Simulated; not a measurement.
# Lu2Se4, PBE: a self-consistent calculation at fixed positions

Program: an electronic-structure code (development build), plane waves with its own PAW datasets. The cell is a known structure type with other elements put in, then strained and with its atoms displaced. It was generated, and needn't be a real material.

## Input

Lengths are in Å, energies in eV and positions fractional. Keys for the starting density, mixing and convergence are left out.

```yaml
crystal:
  lattice:
    - [-0.00208, 4.404055, 4.424895]
    - [4.375529, 0.031372, 4.391443]
    - [4.384817, 4.379891, 0.022085]
  atoms:
    - { symbol: Lu, position: [0.034643, 0.992377, 0.974295] }
    - { symbol: Lu, position: [0.249235, 0.238937, 0.260169] }
    - { symbol: Se, position: [0.63317, 0.603343, 0.652259] }
    - { symbol: Se, position: [0.126809, 0.61757, 0.628655] }
    - { symbol: Se, position: [0.618664, 0.609005, 0.136498] }
    - { symbol: Se, position: [0.625462, 0.123909, 0.617626] }
kpoints:
  mp_grid: { grid: [4, 4, 4], shift: [0.5, 0.0, 0.5] }
magnetization:
  spin_polarized: false
scf:
  occupations: { method: fermi_dirac }
  lower_state_search: "off"
hamiltonian:
  pseudopotentials: { kind: paw }
  xc: pbe
basis:
  ecutwfc: 420
```

## Result

- Free energy: -51340.6729 eV per cell, -8556.7788 eV per atom (its zero depends on the PAW datasets)
- Energy extrapolated to zero smearing: -51340.5711 eV per cell
- Valence electrons: 114
- k-points at the start of the run: 32
- Spin: not polarised

Electrons near each atom are the smooth valence density's integral over a sphere (radii in Å: Lu 1.40, Se 1.40). The spheres may overlap, only waves up to 11 Å⁻¹ are summed, and the values aren't ionic charges.

| Atom | Electrons |
|---|---|
| Lu 1 | 22.55 |
| Lu 2 | 22.56 |
| Se 3 | 14.72 |
| Se 4 | 14.73 |
| Se 5 | 14.72 |
| Se 6 | 14.72 |

Long-wave Fourier components of the smooth valence density, as its integral over the cell times exp(-iG·r), in electrons:

| h k l | d, Å | Re | Im |
|---|---|---|---|
| 1 0 0 | 5.086 | 1.41 | -6.36 |
| 1 1 1 | 5.083 | 3.64 | -0.55 |
| 0 0 1 | 5.049 | 0.94 | 2.36 |
| 0 1 0 | 5.035 | 0.65 | -3.49 |
| 1 1 0 | 4.397 | 2.20 | -4.79 |
| 0 1 1 | 4.381 | -1.66 | 4.11 |
| 1 0 1 | 4.376 | -1.45 | 0.38 |
| 2 1 1 | 3.122 | 34.3 | -0.43 |
| 1 0 -1 | 3.107 | 33.3 | -5.86 |
| 1 2 1 | 3.099 | 34.4 | 3.35 |
| 1 1 2 | 3.099 | 34.6 | 5.56 |
| 1 -1 0 | 3.094 | 33.7 | -7.66 |
| 0 1 -1 | 3.082 | 33.7 | 2.96 |
| 2 1 0 | 2.660 | 25.8 | 25.5 |

This state isn't known to be the ground state.
